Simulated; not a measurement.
# Ce2Ge4Al4, PBE: a self-consistent calculation at fixed positions

Program: an electronic-structure code (development build), plane waves with its own PAW datasets. The cell is a known structure type with other elements put in, at an estimated volume. It was generated, and needn't be a real material.

## Input

Lengths are in Å, energies in eV and positions fractional. Keys for the starting density, mixing and convergence are left out.

```yaml
crystal:
  lattice:
    - [4.26717502, 0.0, 6.79805055]
    - [-2.13358701, 3.69548543, 0.0]
    - [4.26717502, 0.0, -6.79805055]
  atoms:
    - { symbol: Ce, position: [0.0, 0.0, 0.0], spin: 1.0 }
    - { symbol: Ce, position: [0.5, 0.0, 0.5], spin: 1.0 }
    - { symbol: Ge, position: [0.2953, 0.6667, 0.038] }
    - { symbol: Ge, position: [0.7953, 0.6667, 0.538] }
    - { symbol: Ge, position: [0.2047, 0.3333, 0.462] }
    - { symbol: Ge, position: [0.7047, 0.3333, 0.962] }
    - { symbol: Al, position: [0.48765, 0.6667, 0.84565] }
    - { symbol: Al, position: [0.98765, 0.6667, 0.34565] }
    - { symbol: Al, position: [0.01235, 0.3333, 0.65435] }
    - { symbol: Al, position: [0.51235, 0.3333, 0.15435] }
kpoints:
  mp_grid: { grid: [3, 5, 3], shift: [0.5, 0.5, 0.5] }
magnetization:
  spin_polarized: true
scf:
  occupations: { method: fermi_dirac }
hamiltonian:
  pseudopotentials: { kind: paw }
  xc: pbe
basis:
  ecutwfc: 420
```

## Result

- Free energy: -32485.3567 eV per cell, -3248.5357 eV per atom (its zero depends on the PAW datasets)
- Energy extrapolated to zero smearing: -32485.1357 eV per cell
- Valence electrons: 92
- k-points at the start of the run: 23
- Spin: collinear
- Total spin moment of the cell: about 1.9 μB

Electrons near each atom are the smooth valence density's integral over a sphere (radii in Å: Ce 1.40, Ge 1.40, Al 1.40). The spheres may overlap, only waves up to 11 Å⁻¹ are summed, and the values aren't ionic charges. The spin moments are the program's own, from other spheres that don't overlap.

| Atom | Electrons | Spin moment, μB |
|---|---|---|
| Ce 1 | 9.38 | 0.81 |
| Ce 2 | 9.38 | 0.81 |
| Ge 3 | 13.22 | 0.00 |
| Ge 4 | 13.22 | 0.00 |
| Ge 5 | 13.22 | 0.00 |
| Ge 6 | 13.22 | 0.00 |
| Al 7 | 2.16 | 0.00 |
| Al 8 | 2.16 | 0.00 |
| Al 9 | 2.16 | 0.00 |
| Al 10 | 2.16 | 0.00 |

Long-wave Fourier components of the smooth valence density, as its integral over the cell times exp(-iG·r), in electrons:

| h k l | d, Å | Re | Im |
|---|---|---|---|
| 1 0 -1 | 6.798 | 11.6 | 0.00 |
| 0 1 0 | 3.696 | -11.3 | 0.00 |
| 1 0 1 | 3.696 | -11.2 | 0.00 |
| 1 -1 1 | 3.696 | -11.3 | 0.00 |
| 2 0 -2 | 3.399 | -31.0 | 0.00 |
| 1 1 -1 | 3.247 | 45.4 | 0.00 |
| 1 -1 -1 | 3.247 | -21.3 | 0.00 |
| 0 0 2 | 3.247 | 45.4 | 0.00 |
| 2 0 0 | 3.247 | -21.3 | 0.00 |
| 0 1 -2 | 3.247 | -21.3 | 0.00 |
| 2 -1 0 | 3.247 | 45.4 | 0.00 |
| 2 1 -2 | 2.502 | 21.2 | 0.00 |
| 2 -1 -2 | 2.502 | 26.0 | 0.00 |
| 1 0 -3 | 2.502 | 21.2 | 0.00 |

This state isn't known to be the ground state. An open f shell has many self-consistent states, and a run often ends in a higher one.
